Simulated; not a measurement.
# Si2Ir2NdBPd3La, r2SCAN: a self-consistent calculation at fixed positions

Program: an electronic-structure code (development build), plane waves with its own PAW datasets. The cell is a stack of two films. It was generated, and needn't be a real material.

## Input

Lengths are in Å, energies in eV and positions fractional. Keys for the starting density, mixing and convergence are left out.

```yaml
crystal:
  lattice:
    - [4.143641, -0.003233, -0.003389]
    - [-0.003233, 4.127118, -0.008133]
    - [-0.008146, -0.01955, 9.971089]
  atoms:
    - { symbol: Si, position: [0.820662, 0.50863, 0.424586] }
    - { symbol: Si, position: [0.788384, 0.492598, 0.180565] }
    - { symbol: Ir, position: [0.792411, 0.982864, 0.061816] }
    - { symbol: Ir, position: [0.306273, 0.524856, 0.058103] }
    - { symbol: Nd, position: [0.306231, 0.011354, 0.294663] }
    - { symbol: B, position: [0.864758, 0.439234, 0.608597] }
    - { symbol: Pd, position: [0.346102, 0.437966, 0.614376] }
    - { symbol: Pd, position: [0.87638, 0.941314, 0.608248] }
    - { symbol: Pd, position: [0.876333, 0.472948, 0.836768] }
    - { symbol: La, position: [0.357779, 0.937768, 0.828083] }
kpoints:
  mp_grid: { grid: [4, 4, 2], shift: [0.0, 0.5, 0.5] }
magnetization:
  spin_polarized: false
scf:
  occupations: { method: fermi_dirac, width: 0.0383 }
  lower_state_search: standard
hamiltonian:
  pseudopotentials: { kind: paw }
  xc: r2scan
basis:
  ecutwfc: 500
```

## Result

- Free energy: -59901.4271 eV per cell, -5990.1427 eV per atom (its zero depends on the PAW datasets)
- Energy extrapolated to zero smearing: -59901.3751 eV per cell
- Valence electrons: 124
- k-points at the start of the run: 16
- Spin: not polarised

Electrons near each atom are the smooth valence density's integral over a sphere (radii in Å: Si 1.40, Ir 1.40, Nd 1.40, B 1.15, Pd 1.40, La 1.40). The spheres may overlap, only waves up to 11 Å⁻¹ are summed, and the values aren't ionic charges.

| Atom | Electrons |
|---|---|
| Si 1 | 3.68 |
| Si 2 | 4.07 |
| Ir 3 | 16.13 |
| Ir 4 | 16.13 |
| Nd 5 | 11.53 |
| B 6 | 3.47 |
| Pd 7 | 17.63 |
| Pd 8 | 17.65 |
| Pd 9 | 17.44 |
| La 10 | 8.42 |

Long-wave Fourier components of the smooth valence density, as its integral over the cell times exp(-iG·r), in electrons:

| h k l | d, Å | Re | Im |
|---|---|---|---|
| 0 0 1 | 9.971 | 9.86 | 18.3 |
| 0 0 2 | 4.986 | 6.03 | -26.1 |
| 1 0 0 | 4.144 | 6.80 | 0.53 |
| 0 1 0 | 4.127 | -4.98 | 1.67 |
| 1 0 -1 | 3.829 | 8.59 | -4.93 |
| 1 0 1 | 3.824 | -8.69 | 13.8 |
| 0 1 -1 | 3.819 | -6.38 | 17.6 |
| 0 1 1 | 3.808 | -3.63 | -10.7 |
| 0 0 3 | 3.324 | 9.32 | 7.48 |
| 1 0 -2 | 3.189 | 1.24 | 1.69 |
| 0 1 -2 | 3.185 | -3.84 | 5.41 |
| 1 0 2 | 3.184 | -1.18 | 6.20 |
| 0 1 2 | 3.173 | -0.53 | 0.06 |
| 1 -1 0 | 2.926 | 9.18 | 12.5 |

This state isn't known to be the ground state.
